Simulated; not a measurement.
# Co4Sm2B4, PBE: a self-consistent calculation at fixed positions

Program: an electronic-structure code (development build), plane waves with its own PAW datasets. The cell matches entry 1511006 of the Crystallography Open Database, at 1.031 times its volume per atom.

## Input

Lengths are in Å, energies in eV and positions fractional. Keys for the starting density, mixing and convergence are left out.

```yaml
crystal:
  lattice:
    - [0.0, 0.0, 9.72911846]
    - [-3.5996728, 3.5996728, 0.0]
    - [1.7998364, 1.7998364, -4.86455923]
  atoms:
    - { symbol: Co, position: [0.0, 0.75, 0.5] }
    - { symbol: Co, position: [0.5, 0.25, 0.5] }
    - { symbol: Co, position: [0.0, 0.25, 0.5] }
    - { symbol: Co, position: [0.5, 0.75, 0.5] }
    - { symbol: Sm, position: [0.0, 0.0, 0.0] }
    - { symbol: Sm, position: [0.5, 0.5, 0.0] }
    - { symbol: B, position: [0.375, 0.0, 0.0] }
    - { symbol: B, position: [0.875, 0.5, 0.0] }
    - { symbol: B, position: [0.125, 0.5, 0.0] }
    - { symbol: B, position: [0.625, 0.0, 0.0] }
kpoints:
  mp_grid: { grid: [4, 4, 7], shift: [0.5, 0.5, 0.0] }
magnetization:
  spin_polarized: true
scf:
  occupations: { method: fermi_dirac }
hamiltonian:
  pseudopotentials: { kind: paw }
  xc: pbe
basis:
  ecutwfc: 420
```

## Result

- Free energy: -37620.0083 eV per cell, -3762.0008 eV per atom (its zero depends on the PAW datasets)
- Energy extrapolated to zero smearing: -37619.6955 eV per cell
- Valence electrons: 112
- k-points at the start of the run: 28
- Spin: collinear
- Total spin moment of the cell: about 10.6 μB

Electrons near each atom are the smooth valence density's integral over a sphere (radii in Å: Co 1.39, Sm 1.40, B 1.15). The spheres may overlap, only waves up to 11 Å⁻¹ are summed, and the values aren't ionic charges. The spin moments are the program's own, from other spheres that don't overlap.

| Atom | Electrons | Spin moment, μB |
|---|---|---|
| Co 1 | 17.10 | -0.14 |
| Co 2 | 17.10 | -0.14 |
| Co 3 | 17.10 | -0.14 |
| Co 4 | 17.10 | -0.14 |
| Sm 5 | 13.89 | 5.31 |
| Sm 6 | 13.89 | 5.31 |
| B 7 | 2.74 | 0.00 |
| B 8 | 2.74 | 0.00 |
| B 9 | 2.74 | 0.00 |
| B 10 | 2.74 | 0.00 |

Long-wave Fourier components of the smooth valence density, as its integral over the cell times exp(-iG·r), in electrons:

| h k l | d, Å | Re | Im |
|---|---|---|---|
| 2 0 -1 | 4.865 | -35.6 | 0.00 |
| 1 1 -1 | 3.376 | 14.8 | 0.00 |
| 1 -1 0 | 3.376 | 14.8 | 0.00 |
| 1 1 0 | 3.376 | 14.8 | 0.00 |
| 1 -1 -1 | 3.376 | 14.8 | 0.00 |
| 0 0 1 | 2.545 | -27.3 | 0.00 |
| 0 2 0 | 2.545 | -27.3 | 0.00 |
| 4 0 -2 | 2.432 | 54.3 | 0.00 |
| 3 -1 -1 | 2.409 | 16.0 | 0.00 |
| 3 1 -2 | 2.409 | 16.0 | 0.00 |
| 3 1 -1 | 2.409 | 16.0 | 0.00 |
| 3 -1 -2 | 2.409 | 16.0 | 0.00 |
| 2 2 -1 | 2.255 | 54.3 | 0.00 |
| 2 -2 -1 | 2.255 | 54.3 | 0.00 |

This state isn't known to be the ground state. An open f shell has many self-consistent states, and a run often ends in a higher one.
